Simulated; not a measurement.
# Ni2TlNb, PBE: a self-consistent calculation at fixed positions

Program: an electronic-structure code (development build), plane waves with its own PAW datasets. The cell is a known structure type with other elements put in, then strained and with its atoms displaced. It was generated, and needn't be a real material.

## Input

Lengths are in Å, energies in eV and positions fractional. Keys for the starting density, mixing and convergence are left out.

```yaml
crystal:
  lattice:
    - [0.006643, 3.132409, 3.120479]
    - [3.140473, -0.004459, 3.13158]
    - [3.136248, 3.139286, -0.000234]
  atoms:
    - { symbol: Ni, position: [0.260797, 0.234406, 0.235045] }
    - { symbol: Ni, position: [0.757434, 0.758928, 0.759734] }
    - { symbol: Tl, position: [0.004686, 0.975833, 0.975312] }
    - { symbol: Nb, position: [0.511384, 0.504209, 0.483636] }
kpoints:
  mp_grid: { grid: [5, 5, 5], shift: [0.5, 0.0, 0.5] }
magnetization:
  spin_polarized: false
scf:
  occupations: { method: fermi_dirac }
  lower_state_search: "off"
hamiltonian:
  pseudopotentials: { kind: paw }
  xc: pbe
basis:
  ecutwfc: 420
```

## Result

- Free energy: -27675.3742 eV per cell, -6918.8435 eV per atom (its zero depends on the PAW datasets)
- Energy extrapolated to zero smearing: -27675.3247 eV per cell
- Valence electrons: 62
- k-points at the start of the run: 63
- Spin: not polarised

Electrons near each atom are the smooth valence density's integral over a sphere (radii in Å: Ni 1.38, Tl 1.40, Nb 1.40). The spheres may overlap, only waves up to 11 Å⁻¹ are summed, and the values aren't ionic charges.

| Atom | Electrons |
|---|---|
| Ni 1 | 17.79 |
| Ni 2 | 17.83 |
| Tl 3 | 11.58 |
| Nb 4 | 11.24 |

Long-wave Fourier components of the smooth valence density, as its integral over the cell times exp(-iG·r), in electrons:

| h k l | d, Å | Re | Im |
|---|---|---|---|
| 0 1 0 | 3.625 | 2.34 | 1.52 |
| 0 0 1 | 3.619 | 2.39 | 0.48 |
| 1 1 1 | 3.619 | -4.41 | 2.31 |
| 1 0 0 | 3.608 | -0.14 | 0.36 |
| 1 0 1 | 3.138 | -13.5 | 2.28 |
| 0 1 1 | 3.135 | -13.6 | 1.70 |
| 1 1 0 | 3.126 | -13.6 | 1.19 |
| 1 1 2 | 2.219 | 30.7 | 2.29 |
| 0 1 -1 | 2.219 | 31.6 | -0.47 |
| 1 2 1 | 2.217 | 30.7 | 1.81 |
| 1 -1 0 | 2.217 | 31.4 | -2.78 |
| 2 1 1 | 2.211 | 31.2 | -0.92 |
| 1 0 -1 | 2.210 | 31.3 | -3.24 |
| 1 -1 1 | 1.894 | -0.07 | -0.27 |

This state isn't known to be the ground state.
